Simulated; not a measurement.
# Ti2C2, a composed functional: a self-consistent calculation at fixed positions

Program: an electronic-structure code (development build), plane waves with its own PAW datasets. The cell is strained, with displaced atoms. It was generated, and needn't be a real material.

## Input

Lengths are in Å, energies in eV and positions fractional. Keys for the starting density, mixing and convergence are left out.

```yaml
crystal:
  lattice:
    - [-2.195064, 0.041447, 2.139904]
    - [2.240602, -0.0383, 2.185442]
    - [-0.079746, 4.475738, 0.003147]
  atoms:
    - { symbol: Ti, position: [0.968165, 0.998131, 0.002559], spin: 1.0 }
    - { symbol: Ti, position: [0.490243, 0.501133, 0.530332], spin: 1.0 }
    - { symbol: C, position: [0.010237, 0.990897, 0.480859] }
    - { symbol: C, position: [0.494544, 0.476959, 0.986435] }
kpoints:
  mp_grid: { grid: [4, 4, 2], shift: [0, 0, 0] }
magnetization:
  spin_polarized: true
scf:
  occupations: { method: fermi_dirac, width: 0.0979 }
hamiltonian:
  pseudopotentials: { kind: paw }
  xc: { exchange: pbe, correlation: pbe, exx: { coeff: 0.382 } }
basis:
  ecutwfc: 420
```

## Result

The hybrid ran on the mesh above. Its free energy and density were then corrected to a 6×6×4 mesh, by adding the change that a PBE run showed between the two meshes.

- Free energy: -5503.8372 eV per cell, -1375.9593 eV per atom (its zero depends on the PAW datasets)
- Valence electrons: 32
- k-points at the start of the run: 20
- Spin: collinear, with every site's spin moment under 0.01 μB

Electrons near each atom are the smooth valence density's integral over a sphere (radii in Å: Ti 1.40, C 1.06). The spheres may overlap, only waves up to 11 Å⁻¹ are summed, and the values aren't ionic charges.

| Atom | Electrons |
|---|---|
| Ti 1 | 11.26 |
| Ti 2 | 11.30 |
| C 3 | 3.88 |
| C 4 | 3.93 |

Long-wave Fourier components of the smooth valence density, as its integral over the cell times exp(-iG·r), in electrons:

| h k l | d, Å | Re | Im |
|---|---|---|---|
| 0 0 1 | 4.474 | 0.16 | 1.51 |
| 0 1 0 | 3.128 | 0.01 | -0.09 |
| 1 0 0 | 3.064 | -0.14 | 0.77 |
| 0 1 -1 | 2.593 | 8.46 | 1.35 |
| 1 0 1 | 2.559 | 8.34 | -0.02 |
| 0 1 1 | 2.535 | 8.39 | -2.08 |
| 1 0 -1 | 2.498 | 8.04 | 3.33 |
| 0 0 2 | 2.237 | 13.5 | -1.47 |
| 1 -1 0 | 2.216 | 13.6 | 0.97 |
| 1 1 0 | 2.162 | 13.1 | 1.60 |
| 1 -1 1 | 2.015 | -0.03 | 1.37 |
| 1 -1 -1 | 1.958 | 0.08 | -0.23 |
| 1 1 1 | 1.948 | -0.06 | 1.68 |
| 1 1 -1 | 1.945 | 0.04 | 0.15 |

This state isn't known to be the ground state.
